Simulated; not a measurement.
# C3W2HoEr, r2SCAN: a self-consistent calculation at fixed positions

Program: an electronic-structure code (development build), plane waves with its own PAW datasets. The cell is a crystal's, with a point defect. It was generated, and needn't be a real material.

## Input

Lengths are in Å, energies in eV and positions fractional. Keys for the starting density, mixing and convergence are left out.

```yaml
crystal:
  lattice:
    - [0.007032, 3.216738, -0.056167]
    - [5.695916, -1.596067, -0.072202]
    - [2.136263, 0.093456, -5.259809]
  atoms:
    - { symbol: C, position: [0.759409, 0.503735, 0.726356] }
    - { symbol: C, position: [0.250517, 0.470987, 0.272923] }
    - { symbol: C, position: [0.010655, 0.996598, 0.987028] }
    - { symbol: W, position: [0.154538, 0.296082, 0.660921] }
    - { symbol: W, position: [0.861662, 0.704286, 0.337836] }
    - { symbol: Ho, position: [0.385132, 0.77218, 0.828369] }
    - { symbol: Er, position: [0.615496, 0.222386, 0.176217] }
kpoints:
  mp_grid: { grid: [6, 4, 4], shift: [0.0, 0.5, 0.5] }
magnetization:
  spin_polarized: false
scf:
  occupations: { method: fermi_dirac }
  lower_state_search: standard
hamiltonian:
  pseudopotentials: { kind: paw }
  xc: r2scan
basis:
  ecutwfc: 500
```

## Result

- Free energy: -44975.7463 eV per cell, -6425.1066 eV per atom (its zero depends on the PAW datasets)
- Energy extrapolated to zero smearing: -44975.4126 eV per cell
- Valence electrons: 83
- k-points at the start of the run: 48
- Spin: not polarised

Electrons near each atom are the smooth valence density's integral over a sphere (radii in Å: C 1.06, W 1.40, Ho 1.40, Er 1.40). The spheres may overlap, only waves up to 11 Å⁻¹ are summed, and the values aren't ionic charges.

| Atom | Electrons |
|---|---|
| C 1 | 4.09 |
| C 2 | 4.03 |
| C 3 | 4.06 |
| W 4 | 13.03 |
| W 5 | 12.82 |
| Ho 6 | 19.17 |
| Er 7 | 20.25 |

Long-wave Fourier components of the smooth valence density, as its integral over the cell times exp(-iG·r), in electrons:

| h k l | d, Å | Re | Im |
|---|---|---|---|
| 0 1 0 | 5.243 | -3.94 | -1.35 |
| 0 0 1 | 5.219 | 7.52 | -0.93 |
| 0 1 1 | 4.746 | -4.54 | -0.27 |
| 0 1 -1 | 3.134 | 20.9 | 0.54 |
| 1 -1 0 | 3.082 | -10.2 | -0.90 |
| 1 0 0 | 3.066 | -9.60 | 0.04 |
| 1 0 1 | 2.833 | 9.18 | 0.80 |
| 0 2 1 | 2.830 | -16.9 | 0.65 |
| 0 1 2 | 2.819 | -27.3 | 1.48 |
| 1 -1 -1 | 2.755 | 8.29 | -1.15 |
| 0 2 0 | 2.621 | -28.4 | -0.36 |
| 0 0 2 | 2.610 | -21.8 | -0.09 |
| 1 -1 1 | 2.563 | -29.0 | 1.25 |
| 1 0 -1 | 2.488 | -28.5 | -0.42 |

This state isn't known to be the ground state.
